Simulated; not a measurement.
# NiMn3N, B3LYP: a self-consistent calculation at fixed positions

Program: an electronic-structure code (development build), plane waves with its own PAW datasets. The cell is strained, with displaced atoms. It was generated, and needn't be a real material.

## Input

Lengths are in Å, energies in eV and positions fractional. Keys for the starting density, mixing and convergence are left out.

```yaml
crystal:
  lattice:
    - [3.630028, -0.019227, 0.076473]
    - [-0.019227, 3.789913, 0.006103]
    - [0.076473, 0.006103, 3.807727]
  atoms:
    - { symbol: Ni, position: [0.025861, 0.040805, 0.001457], spin: 2.0 }
    - { symbol: Mn, position: [0.022956, 0.502197, 0.508425], spin: -4.5 }
    - { symbol: Mn, position: [0.513173, 0.010303, 0.521846], spin: 4.5 }
    - { symbol: Mn, position: [0.513012, 0.520174, 0.994986], spin: -4.5 }
    - { symbol: "N", position: [0.495538, 0.472974, 0.487158] }
kpoints:
  mp_grid: { grid: [5, 5, 5], shift: [0, 0, 0] }
magnetization:
  spin_polarized: true
scf:
  occupations: { method: fermi_dirac }
hamiltonian:
  pseudopotentials: { kind: paw }
  xc: b3lyp
basis:
  ecutwfc: 420
```

## Result

- Free energy: -17943.9597 eV per cell, -3588.7919 eV per atom (its zero depends on the PAW datasets)
- Energy extrapolated to zero smearing: -17943.9506 eV per cell
- Valence electrons: 68
- k-points at the start of the run: 63
- Spin: collinear
- Total spin moment of the cell: about -3.4 μB

Electrons near each atom are the smooth valence density's integral over a sphere (radii in Å: Ni 1.38, Mn 1.40, N 1.02). The spheres may overlap, only waves up to 11 Å⁻¹ are summed, and the values aren't ionic charges. The spin moments are the program's own, from other spheres that don't overlap.

| Atom | Electrons | Spin moment, μB |
|---|---|---|
| Ni 1 | 17.91 | -0.28 |
| Mn 2 | 15.63 | -2.68 |
| Mn 3 | 15.30 | 2.91 |
| Mn 4 | 15.19 | -3.03 |
| N 5 | 5.59 | 0.01 |

Long-wave Fourier components of the smooth valence density, as the integral over the cell of the density times exp(-iG·r), in electrons:

| h k l | d, Å | Re | Im |
|---|---|---|---|
| 0 0 1 | 3.805 | -0.41 | 2.16 |
| 0 1 0 | 3.790 | -0.98 | -3.62 |
| 1 0 0 | 3.628 | -0.66 | -2.30 |
| 0 1 1 | 2.690 | 6.06 | -0.37 |
| 1 0 1 | 2.681 | 6.10 | -1.57 |
| 0 1 -1 | 2.680 | 6.11 | -1.68 |
| 1 -1 0 | 2.634 | 6.28 | 2.61 |
| 1 1 0 | 2.607 | 5.12 | -3.62 |
| 1 0 -1 | 2.573 | 6.15 | 0.34 |
| 1 -1 1 | 2.194 | 33.2 | -1.03 |
| 1 1 1 | 2.183 | 31.8 | -10.8 |
| 1 -1 -1 | 2.139 | 32.7 | 2.11 |
| 1 1 -1 | 2.119 | 31.3 | -7.49 |
| 0 0 2 | 1.903 | 33.2 | -2.08 |

This state isn't known to be the ground state.
